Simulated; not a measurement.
# Li2ZrSeO6, a composed functional: a self-consistent calculation at fixed positions

Program: an electronic-structure code (development build), plane waves with its own PAW datasets. The cell is a known structure type with other elements put in, then strained and with its atoms displaced. It was generated, and needn't be a real material.

## Input

Lengths are in Å, energies in eV and positions fractional. Keys for the starting density, mixing and convergence are left out.

```yaml
crystal:
  lattice:
    - [4.991892, -0.06661, -0.018021]
    - [-2.553632, 4.442523, 0.057248]
    - [-2.531257, 1.552753, 4.595725]
  atoms:
    - { symbol: Li, position: [0.288439, 0.71486, 0.862763] }
    - { symbol: Li, position: [0.764797, 0.237673, 0.276357] }
    - { symbol: Zr, position: [0.984508, 0.007583, 0.977126] }
    - { symbol: Se, position: [0.489527, 0.505133, 0.488899] }
    - { symbol: O, position: [0.127829, 0.283418, 0.224933] }
    - { symbol: O, position: [0.721809, 0.616956, 0.234681] }
    - { symbol: O, position: [0.377157, 0.871415, 0.227796] }
    - { symbol: O, position: [0.221691, 0.385713, 0.725862] }
    - { symbol: O, position: [0.617163, 0.116234, 0.723523] }
    - { symbol: O, position: [0.888546, 0.772845, 0.737712] }
kpoints:
  mp_grid: { grid: [3, 3, 2], shift: [0, 0, 0] }
magnetization:
  spin_polarized: false
scf:
  occupations: { method: fermi_dirac }
hamiltonian:
  pseudopotentials: { kind: paw }
  xc:
    exchange: pbe
    correlation: pbe
    exx: { coeff: 0.129, omega: 0.326 }
basis:
  ecutwfc: 420
```

## Result

The hybrid ran on the mesh above. Its free energy and density were then corrected to a 5×4×4 mesh, by adding the change that a PBE run showed between the two meshes.

- Free energy: -13468.9883 eV per cell, -1346.8988 eV per atom (its zero depends on the PAW datasets)
- Valence electrons: 70
- k-points at the start of the run: 10
- Spin: not polarised

Electrons near each atom are the smooth valence density's integral over a sphere (radii in Å: Li 1.40, Zr 1.40, Se 1.40, O 0.95). The spheres may overlap, only waves up to 11 Å⁻¹ are summed, and the values aren't ionic charges.

| Atom | Electrons |
|---|---|
| Li 1 | 3.71 |
| Li 2 | 3.70 |
| Zr 3 | 11.24 |
| Se 4 | 15.73 |
| O 5 | 5.74 |
| O 6 | 5.76 |
| O 7 | 5.75 |
| O 8 | 5.75 |
| O 9 | 5.77 |
| O 10 | 5.72 |

Long-wave Fourier components of the smooth valence density, as its integral over the cell times exp(-iG·r), in electrons:

| h k l | d, Å | Re | Im |
|---|---|---|---|
| 0 0 1 | 4.570 | -3.44 | -0.26 |
| 1 -1 -1 | 4.204 | -5.03 | 0.05 |
| 0 1 0 | 4.170 | -5.43 | 0.44 |
| 1 0 0 | 4.104 | -4.79 | -0.54 |
| 0 1 1 | 3.744 | 18.6 | 5.04 |
| 1 -1 0 | 3.671 | 17.8 | 5.72 |
| 1 0 -1 | 3.631 | 18.6 | -4.11 |
| 1 -1 -2 | 2.724 | 13.8 | -1.07 |
| 1 0 1 | 2.685 | 14.3 | 1.80 |
| 0 1 -1 | 2.678 | 14.2 | -1.14 |
| 1 -2 -1 | 2.562 | 6.36 | 0.89 |
| 1 1 0 | 2.503 | 6.51 | 0.86 |
| 2 -1 -1 | 2.495 | 6.35 | 0.74 |
| 0 1 2 | 2.351 | -6.19 | 0.52 |

This state isn't known to be the ground state.
